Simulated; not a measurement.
# NaLu, PBE with spin-orbit coupling: a self-consistent calculation at fixed positions

Program: an electronic-structure code (development build), plane waves with its own PAW datasets. The cell is a known structure type with other elements put in, at an estimated volume. It was generated, and needn't be a real material.

## Input

Lengths are in Å, energies in eV and positions fractional. Keys for the starting density, mixing and convergence are left out.

```yaml
crystal:
  lattice:
    - [3.563669, 0.0, 0.0]
    - [0.0, 3.563669, 0.0]
    - [0.0, 0.0, 3.563669]
  atoms:
    - { symbol: Na, position: [0.0, 0.0, 0.0] }
    - { symbol: Lu, position: [0.5, 0.5, 0.5] }
kpoints:
  mp_grid: { grid: [5, 5, 5], shift: [0.0, 0.0, 0.0] }
magnetization:
  noncollinear: true
  spin_orbit: true
scf:
  occupations: { method: fermi_dirac }
hamiltonian:
  pseudopotentials: { kind: paw_fr }
  xc: pbe
basis:
  ecutwfc: 420
```

## Result

- Free energy: -16234.5378 eV per cell, -8117.2689 eV per atom (its zero depends on the PAW datasets)
- Energy extrapolated to zero smearing: -16234.5099 eV per cell
- Valence electrons: 34
- k-points at the start of the run: 10
- Spin: spinor wavefunctions, with every site's spin moment under 0.01 μB

Electrons near each atom are the smooth valence density's integral over a sphere (radii in Å: Na 1.40, Lu 1.40). The spheres may overlap, only waves up to 11 Å⁻¹ are summed, and the values aren't ionic charges.

| Atom | Electrons |
|---|---|
| Na 1 | 8.67 |
| Lu 2 | 22.88 |

Long-wave Fourier components of the smooth valence density, as its integral over the cell times exp(-iG·r), in electrons:

| h k l | d, Å | Re | Im |
|---|---|---|---|
| 0 0 1 | 3.564 | -11.6 | 0.00 |
| 0 1 0 | 3.564 | -11.6 | 0.00 |
| 1 0 0 | 3.564 | -11.6 | 0.00 |
| 0 1 1 | 2.520 | 21.4 | 0.00 |
| 0 1 -1 | 2.520 | 21.4 | 0.00 |
| 1 0 1 | 2.520 | 21.4 | 0.00 |
| 1 0 -1 | 2.520 | 21.4 | 0.00 |
| 1 1 0 | 2.520 | 21.4 | 0.00 |
| 1 -1 0 | 2.520 | 21.4 | 0.00 |
| 1 1 1 | 2.058 | -7.55 | 0.00 |
| 1 1 -1 | 2.058 | -7.55 | 0.00 |
| 1 -1 1 | 2.058 | -7.55 | 0.00 |
| 1 -1 -1 | 2.058 | -7.55 | 0.00 |
| 0 0 2 | 1.782 | 15.9 | 0.00 |

This state isn't known to be the ground state.
